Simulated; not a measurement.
# Hg7Yb7, PBE: a self-consistent calculation at fixed positions

Program: an electronic-structure code (development build), plane waves with its own PAW datasets. The cell is a slab in vacuum. It was generated, and needn't be a real material.

## Input

Lengths are in Å, energies in eV and positions fractional. Keys for the starting density, mixing and convergence are left out.

```yaml
crystal:
  lattice:
    - [3.601722, 0.0, 0.0]
    - [0.03571, -3.56517, 0.0]
    - [0.0, 0.0, 34.16207]
  atoms:
    - { symbol: Hg, position: [0.988319, 0.070717, 0.029635] }
    - { symbol: Hg, position: [0.936565, 0.061064, 0.135662] }
    - { symbol: Hg, position: [0.825505, 0.15182, 0.241978] }
    - { symbol: Hg, position: [0.830772, 0.144172, 0.350396] }
    - { symbol: Hg, position: [0.69359, 0.238573, 0.462198] }
    - { symbol: Hg, position: [0.68522, 0.277282, 0.568566] }
    - { symbol: Hg, position: [0.594064, 0.353765, 0.68004] }
    - { symbol: Yb, position: [0.396933, 0.513818, 0.07672] }
    - { symbol: Yb, position: [0.359773, 0.569223, 0.190991] }
    - { symbol: Yb, position: [0.323186, 0.640421, 0.298056] }
    - { symbol: Yb, position: [0.196978, 0.673032, 0.41255] }
    - { symbol: Yb, position: [0.26322, 0.871908, 0.522179] }
    - { symbol: Yb, position: [0.199858, 0.810644, 0.630638] }
    - { symbol: Yb, position: [0.055881, 0.834368, 0.731162] }
kpoints:
  mp_grid: { grid: [5, 5, 1], shift: [0.0, 0.0, 0.0] }
magnetization:
  spin_polarized: false
scf:
  occupations: { method: fermi_dirac }
  lower_state_search: "off"
hamiltonian:
  pseudopotentials: { kind: paw }
  xc: pbe
basis:
  ecutwfc: 420
```

## Result

- Free energy: -193263.6890 eV per cell, -13804.5492 eV per atom (its zero depends on the PAW datasets)
- Energy extrapolated to zero smearing: -193263.3366 eV per cell
- Valence electrons: 308
- k-points at the start of the run: 13
- Spin: not polarised

Electrons near each atom are the smooth valence density's integral over a sphere (radii in Å: Hg 1.40, Yb 1.40). The spheres may overlap, only waves up to 11 Å⁻¹ are summed, and the values aren't ionic charges.

| Atom | Electrons |
|---|---|
| Hg 1 | 18.64 |
| Hg 2 | 18.68 |
| Hg 3 | 18.74 |
| Hg 4 | 18.69 |
| Hg 5 | 18.73 |
| Hg 6 | 18.76 |
| Hg 7 | 18.81 |
| Yb 8 | 22.13 |
| Yb 9 | 22.10 |
| Yb 10 | 22.07 |
| Yb 11 | 22.08 |
| Yb 12 | 22.17 |
| Yb 13 | 22.11 |
| Yb 14 | 22.05 |

Long-wave Fourier components of the smooth valence density, as the integral over the cell of the density times exp(-iG·r), in electrons:

| h k l | d, Å | Re | Im |
|---|---|---|---|
| 0 0 1 | 34.162 | -64.4 | -57.1 |
| 0 0 2 | 17.081 | -6.66 | -67.5 |
| 0 0 3 | 11.387 | 21.5 | -26.0 |
| 0 0 4 | 8.540 | 9.08 | 0.42 |
| 0 0 5 | 6.832 | -17.3 | -14.0 |
| 0 0 6 | 5.694 | -6.10 | -29.2 |
| 0 0 7 | 4.880 | 6.34 | -15.2 |
| 0 0 8 | 4.270 | -16.2 | -11.0 |
| 0 0 9 | 3.796 | -7.07 | 26.4 |
| 1 0 0 | 3.602 | 11.3 | -33.3 |
| 1 0 1 | 3.582 | 6.30 | 10.5 |
| 1 0 -1 | 3.582 | 13.5 | -1.42 |
| 0 1 0 | 3.565 | 7.08 | 10.4 |
| 0 1 1 | 3.546 | -20.9 | 5.93 |

This state isn't known to be the ground state.
